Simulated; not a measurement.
# Sn2LiRu, r2SCAN: a self-consistent calculation at fixed positions

Program: an electronic-structure code (development build), plane waves with its own PAW datasets. The cell is a known structure type with other elements put in, then strained and with its atoms displaced. It was generated, and needn't be a real material.

## Input

Lengths are in Å, energies in eV and positions fractional. Keys for the starting density, mixing and convergence are left out.

```yaml
crystal:
  lattice:
    - [-0.004461, 3.337315, 3.337863]
    - [3.31939, 0.032767, 3.300635]
    - [3.277999, 3.258696, 0.074158]
  atoms:
    - { symbol: Sn, position: [0.24551, 0.244315, 0.266678] }
    - { symbol: Sn, position: [0.739851, 0.745341, 0.757934] }
    - { symbol: Li, position: [0.499073, 0.487514, 0.518671] }
    - { symbol: Ru, position: [0.995328, 0.00655, 0.982579] }
kpoints:
  mp_grid: { grid: [5, 5, 5], shift: [0.0, 0.0, 0.0] }
magnetization:
  spin_polarized: false
scf:
  occupations: { method: fermi_dirac }
  lower_state_search: "off"
hamiltonian:
  pseudopotentials: { kind: paw }
  xc: r2scan
basis:
  ecutwfc: 500
```

## Result

- Free energy: -18173.7331 eV per cell, -4543.4333 eV per atom (its zero depends on the PAW datasets)
- Energy extrapolated to zero smearing: -18173.7014 eV per cell
- Valence electrons: 47
- k-points at the start of the run: 63
- Spin: not polarised

Electrons near each atom are the smooth valence density's integral over a sphere (radii in Å: Sn 1.40, Li 1.40, Ru 1.40). The spheres may overlap, only waves up to 11 Å⁻¹ are summed, and the values aren't ionic charges.

| Atom | Electrons |
|---|---|
| Sn 1 | 12.32 |
| Sn 2 | 12.31 |
| Li 3 | 2.81 |
| Ru 4 | 15.16 |

Long-wave Fourier components of the smooth valence density, as its integral over the cell times exp(-iG·r), in electrons:

| h k l | d, Å | Re | Im |
|---|---|---|---|
| 1 0 0 | 3.843 | 9.30 | 0.32 |
| 1 1 1 | 3.836 | 10.4 | 1.23 |
| 0 1 0 | 3.785 | 9.62 | -0.66 |
| 0 0 1 | 3.722 | 8.87 | 1.58 |
| 0 1 1 | 3.300 | -5.14 | 1.44 |
| 1 1 0 | 3.281 | -5.07 | -1.34 |
| 1 0 1 | 3.280 | -5.21 | 1.79 |
| 2 1 1 | 2.360 | 21.7 | 1.49 |
| 1 -1 0 | 2.343 | 21.5 | 0.57 |
| 1 2 1 | 2.340 | 21.5 | 0.91 |
| 1 0 -1 | 2.313 | 21.1 | 1.15 |
| 1 1 2 | 2.310 | 20.9 | 0.28 |
| 0 1 -1 | 2.281 | 20.6 | 0.60 |
| 2 0 1 | 2.003 | 4.84 | 1.16 |

This state isn't known to be the ground state.
